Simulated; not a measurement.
# Ge2Pr2, r2SCAN: a self-consistent calculation at fixed positions

Program: an electronic-structure code (development build), plane waves with its own PAW datasets. The cell matches entry 1538162 of the Crystallography Open Database, at 1.018 times its volume per atom.

## Input

Lengths are in Å, energies in eV and positions fractional. Keys for the starting density, mixing and convergence are left out.

```yaml
crystal:
  lattice:
    - [4.500023, 0.0, 0.0]
    - [2.250012, -5.581276, 0.0]
    - [0.0, 0.0, -4.087639]
  atoms:
    - { symbol: Ge, position: [0.0745, 0.851, 0.75] }
    - { symbol: Ge, position: [0.9255, 0.149, 0.25] }
    - { symbol: Pr, position: [0.359, 0.282, 0.75] }
    - { symbol: Pr, position: [0.641, 0.718, 0.25] }
kpoints:
  mp_grid: { grid: [4, 3, 5], shift: [0.5, 0.0, 0.0] }
magnetization:
  spin_polarized: false
scf:
  occupations: { method: fermi_dirac }
  lower_state_search: standard
hamiltonian:
  pseudopotentials: { kind: paw }
  xc: r2scan
basis:
  ecutwfc: 500
```

## Result

- Free energy: -22503.9612 eV per cell, -5625.9903 eV per atom (its zero depends on the PAW datasets)
- Energy extrapolated to zero smearing: -22503.6359 eV per cell
- Valence electrons: 54
- k-points at the start of the run: 18
- Spin: not polarised

Electrons near each atom are the smooth valence density's integral over a sphere (radii in Å: Ge 1.40, Pr 1.40). The spheres may overlap, only waves up to 11 Å⁻¹ are summed, and the values aren't ionic charges.

| Atom | Electrons |
|---|---|
| Ge 1 | 13.06 |
| Ge 2 | 13.06 |
| Pr 3 | 10.41 |
| Pr 4 | 10.41 |

Long-wave Fourier components of the smooth valence density, as the integral over the cell of the density times exp(-iG·r), in electrons:

| h k l | d, Å | Re | Im |
|---|---|---|---|
| 0 1 0 | 5.581 | 10.8 | 0.00 |
| 1 0 0 | 4.174 | 10.1 | 0.00 |
| 1 1 0 | 4.174 | 10.1 | 0.00 |
| 0 1 1 | 3.298 | -4.25 | 0.00 |
| 0 1 -1 | 3.298 | 4.25 | 0.00 |
| 1 0 1 | 2.920 | 16.8 | 0.00 |
| 1 0 -1 | 2.920 | -16.8 | 0.00 |
| 1 1 1 | 2.920 | -16.8 | 0.00 |
| 1 1 -1 | 2.920 | 16.8 | 0.00 |
| 1 2 0 | 2.868 | 12.2 | 0.00 |
| 1 -1 0 | 2.868 | 12.2 | 0.00 |
| 0 2 0 | 2.791 | -14.9 | 0.00 |
| 1 2 1 | 2.348 | -19.6 | 0.00 |
| 1 2 -1 | 2.348 | 19.6 | 0.00 |

This state isn't known to be the ground state. Spin polarisation was switched off, and a magnetic state may lie much lower.
